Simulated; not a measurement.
# Rb3F6Hg, BLYP: a self-consistent calculation at fixed positions

Program: an electronic-structure code (development build), plane waves with its own PAW datasets. The cell is a known structure type with other elements put in, at an estimated volume. It was generated, and needn't be a real material.

## Input

Lengths are in Å, energies in eV and positions fractional. Keys for the starting density, mixing and convergence are left out.

```yaml
crystal:
  lattice:
    - [0.0, 6.499513, 0.0]
    - [6.499513, 0.0, 0.0]
    - [3.249756, 3.249756, -4.692987]
  atoms:
    - { symbol: Rb, position: [0.5, 0.5, 0.0] }
    - { symbol: F, position: [0.21, 0.21, 0.58] }
    - { symbol: F, position: [0.79, 0.79, 0.42] }
    - { symbol: Rb, position: [0.75, 0.25, 0.5] }
    - { symbol: Rb, position: [0.25, 0.75, 0.5] }
    - { symbol: F, position: [0.0, 0.29, 0.0] }
    - { symbol: F, position: [0.29, 0.0, 0.0] }
    - { symbol: F, position: [0.0, 0.71, 0.0] }
    - { symbol: F, position: [0.71, 0.0, 0.0] }
    - { symbol: Hg, position: [0.0, 0.0, 0.0] }
kpoints:
  mp_grid: { grid: [4, 4, 4], shift: [0.0, 0.0, 0.5] }
magnetization:
  spin_polarized: false
scf:
  occupations: { method: gaussian, width: 0.0163 }
  lower_state_search: "off"
hamiltonian:
  pseudopotentials: { kind: paw }
  xc: blyp
basis:
  ecutwfc: 420
```

## Result

- Free energy: -28544.3067 eV per cell, -2854.4307 eV per atom (its zero depends on the PAW datasets)
- Energy extrapolated to zero smearing: -28544.3061 eV per cell
- Valence electrons: 89
- k-points at the start of the run: 11
- Spin: not polarised

Electrons near each atom are the smooth valence density's integral over a sphere (radii in Å: Rb 1.40, F 0.96, Hg 1.40). The spheres may overlap, only waves up to 11 Å⁻¹ are summed, and the values aren't ionic charges.

| Atom | Electrons |
|---|---|
| Rb 1 | 7.45 |
| F 2 | 6.76 |
| F 3 | 6.76 |
| Rb 4 | 7.48 |
| Rb 5 | 7.48 |
| F 6 | 6.78 |
| F 7 | 6.78 |
| F 8 | 6.78 |
| F 9 | 6.78 |
| Hg 10 | 19.98 |

Long-wave Fourier components of the smooth valence density, as its integral over the cell times exp(-iG·r), in electrons:

| h k l | d, Å | Re | Im |
|---|---|---|---|
| 0 1 1 | 5.343 | 23.3 | 0.00 |
| 1 0 0 | 5.343 | 23.3 | 0.00 |
| 0 1 0 | 5.343 | 23.3 | 0.00 |
| 1 0 1 | 5.343 | 23.3 | 0.00 |
| 0 0 1 | 4.693 | 24.1 | 0.00 |
| 1 -1 0 | 4.596 | 16.1 | 0.00 |
| 1 1 1 | 4.596 | 16.1 | 0.00 |
| 1 -1 -1 | 3.284 | 11.2 | 0.00 |
| 1 1 0 | 3.284 | 11.2 | 0.00 |
| 1 1 2 | 3.284 | 11.2 | 0.00 |
| 1 -1 1 | 3.284 | 11.2 | 0.00 |
| 0 2 1 | 3.250 | 40.1 | 0.00 |
| 2 0 1 | 3.250 | 40.1 | 0.00 |
| 0 1 2 | 2.819 | 8.58 | 0.00 |

This state isn't known to be the ground state.
